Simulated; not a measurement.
# TbO4BrBi2, a composed functional: a self-consistent calculation at fixed positions

Program: an electronic-structure code (development build), plane waves with its own PAW datasets. The cell matches entry 1526518 of the Crystallography Open Database, at 0.981 times its volume per atom.

## Input

Lengths are in Å, energies in eV and positions fractional. Keys for the starting density, mixing and convergence are left out.

```yaml
crystal:
  lattice:
    - [3.85842999, 0.0, 0.0]
    - [0.0, 3.85842999, 0.0]
    - [0.0, 0.0, 9.10595839]
  atoms:
    - { symbol: Tb, position: [0.0, 0.0, 0.0] }
    - { symbol: O, position: [0.5, 0.0, 0.846] }
    - { symbol: O, position: [0.0, 0.5, 0.846] }
    - { symbol: O, position: [0.5, 0.0, 0.154] }
    - { symbol: O, position: [0.0, 0.5, 0.154] }
    - { symbol: Br, position: [0.0, 0.0, 0.5] }
    - { symbol: Bi, position: [0.5, 0.5, 0.7271] }
    - { symbol: Bi, position: [0.5, 0.5, 0.2729] }
kpoints:
  mp_grid: { grid: [5, 5, 2], shift: [0.0, 0.0, 0.5] }
magnetization:
  spin_polarized: false
scf:
  occupations: { method: fermi_dirac }
  lower_state_search: "off"
hamiltonian:
  pseudopotentials: { kind: paw }
  xc: { exchange: b88, correlation: pbe }
basis:
  ecutwfc: 420
```

## Result

- Free energy: -39925.0972 eV per cell, -4990.6372 eV per atom (its zero depends on the PAW datasets)
- Energy extrapolated to zero smearing: -39924.7708 eV per cell
- Valence electrons: 80
- k-points at the start of the run: 6
- Spin: not polarised

Electrons near each atom are the smooth valence density's integral over a sphere (radii in Å: Tb 1.40, O 0.95, Br 1.40, Bi 1.40). The spheres may overlap, only waves up to 11 Å⁻¹ are summed, and the values aren't ionic charges.

| Atom | Electrons |
|---|---|
| Tb 1 | 16.91 |
| O 2 | 5.70 |
| O 3 | 5.70 |
| O 4 | 5.70 |
| O 5 | 5.70 |
| Br 6 | 6.08 |
| Bi 7 | 12.78 |
| Bi 8 | 12.78 |

Long-wave Fourier components of the smooth valence density, as its integral over the cell times exp(-iG·r), in electrons:

| h k l | d, Å | Re | Im |
|---|---|---|---|
| 0 0 1 | 9.106 | 20.7 | 0.00 |
| 0 0 2 | 4.553 | -8.81 | 0.00 |
| 0 1 0 | 3.858 | -1.57 | 0.00 |
| 1 0 0 | 3.858 | -1.57 | 0.00 |
| 0 1 1 | 3.553 | 12.1 | 0.00 |
| 0 1 -1 | 3.553 | 12.1 | 0.00 |
| 1 0 1 | 3.553 | 12.1 | 0.00 |
| 1 0 -1 | 3.553 | 12.1 | 0.00 |
| 0 0 3 | 3.035 | -2.22 | 0.00 |
| 0 1 2 | 2.944 | 29.0 | 0.00 |
| 0 1 -2 | 2.944 | 29.0 | 0.00 |
| 1 0 2 | 2.944 | 29.0 | 0.00 |
| 1 0 -2 | 2.944 | 29.0 | 0.00 |
| 1 1 0 | 2.728 | 10.3 | 0.00 |

This state isn't known to be the ground state.
